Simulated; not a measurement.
# LuAl8Fe4, PBE: a self-consistent calculation at fixed positions

Program: an electronic-structure code (development build), plane waves with its own PAW datasets. The cell is a slab in vacuum. It was generated, and needn't be a real material.

## Input

Lengths are in Å, energies in eV and positions fractional. Keys for the starting density, mixing and convergence are left out.

```yaml
crystal:
  lattice:
    - [7.064439, 0.0, 0.0]
    - [-0.78966, 6.550995, 0.0]
    - [0.0, 0.0, 13.310641]
  atoms:
    - { symbol: Lu, position: [0.163637, 0.799725, 0.27947] }
    - { symbol: Al, position: [0.862726, 0.722847, 0.109239] }
    - { symbol: Al, position: [0.271478, 0.792033, 0.057617] }
    - { symbol: Al, position: [0.304659, 0.134874, 0.115664] }
    - { symbol: Al, position: [0.894502, 0.080417, 0.17831] }
    - { symbol: Al, position: [0.48967, 0.126971, 0.227516] }
    - { symbol: Al, position: [0.688028, 0.264373, 0.082827] }
    - { symbol: Al, position: [0.840766, 0.437879, 0.270357] }
    - { symbol: Al, position: [0.44924, 0.536158, 0.162679] }
    - { symbol: Fe, position: [0.073652, 0.425974, 0.09537] }
    - { symbol: Fe, position: [0.565197, 0.928543, 0.10225] }
    - { symbol: Fe, position: [0.155952, 0.274162, 0.25141] }
    - { symbol: Fe, position: [0.699874, 0.761066, 0.270203] }
kpoints:
  mp_grid: { grid: [3, 3, 1], shift: [0.5, 0.0, 0.0] }
magnetization:
  spin_polarized: false
scf:
  occupations: { method: fermi_dirac, width: 0.1107 }
  lower_state_search: "off"
hamiltonian:
  pseudopotentials: { kind: paw }
  xc: pbe
basis:
  ecutwfc: 420
```

## Result

- Free energy: -36943.9153 eV per cell, -2841.8396 eV per atom (its zero depends on the PAW datasets)
- Energy extrapolated to zero smearing: -36943.5318 eV per cell
- Valence electrons: 113
- k-points at the start of the run: 5
- Spin: not polarised

Electrons near each atom are the smooth valence density's integral over a sphere (radii in Å: Lu 1.40, Al 1.40, Fe 1.40). The spheres may overlap, only waves up to 11 Å⁻¹ are summed, and the values aren't ionic charges.

| Atom | Electrons |
|---|---|
| Lu 1 | 22.74 |
| Al 2 | 2.12 |
| Al 3 | 2.27 |
| Al 4 | 2.72 |
| Al 5 | 2.42 |
| Al 6 | 2.62 |
| Al 7 | 2.30 |
| Al 8 | 2.05 |
| Al 9 | 2.06 |
| Fe 10 | 15.49 |
| Fe 11 | 16.08 |
| Fe 12 | 15.72 |
| Fe 13 | 15.47 |

Long-wave Fourier components of the smooth valence density, as its integral over the cell times exp(-iG·r), in electrons:

| h k l | d, Å | Re | Im |
|---|---|---|---|
| 0 0 1 | 13.311 | 30.9 | -89.8 |
| 1 0 0 | 7.014 | 13.2 | -16.5 |
| 0 0 2 | 6.655 | -44.1 | -27.4 |
| 0 1 0 | 6.551 | 6.63 | 18.8 |
| 1 0 1 | 6.205 | -18.0 | -12.6 |
| 1 0 -1 | 6.205 | 12.5 | 13.7 |
| 0 1 1 | 5.878 | 17.8 | -11.8 |
| 0 1 -1 | 5.878 | -18.3 | 0.71 |
| 1 -1 0 | 5.102 | -9.81 | 17.0 |
| 1 0 2 | 4.828 | -10.0 | 17.8 |
| 1 0 -2 | 4.828 | -15.3 | 8.12 |
| 1 -1 1 | 4.764 | -4.46 | 19.3 |
| 1 -1 -1 | 4.764 | -23.0 | 16.6 |
| 0 1 2 | 4.669 | -16.0 | -15.7 |

This state isn't known to be the ground state.
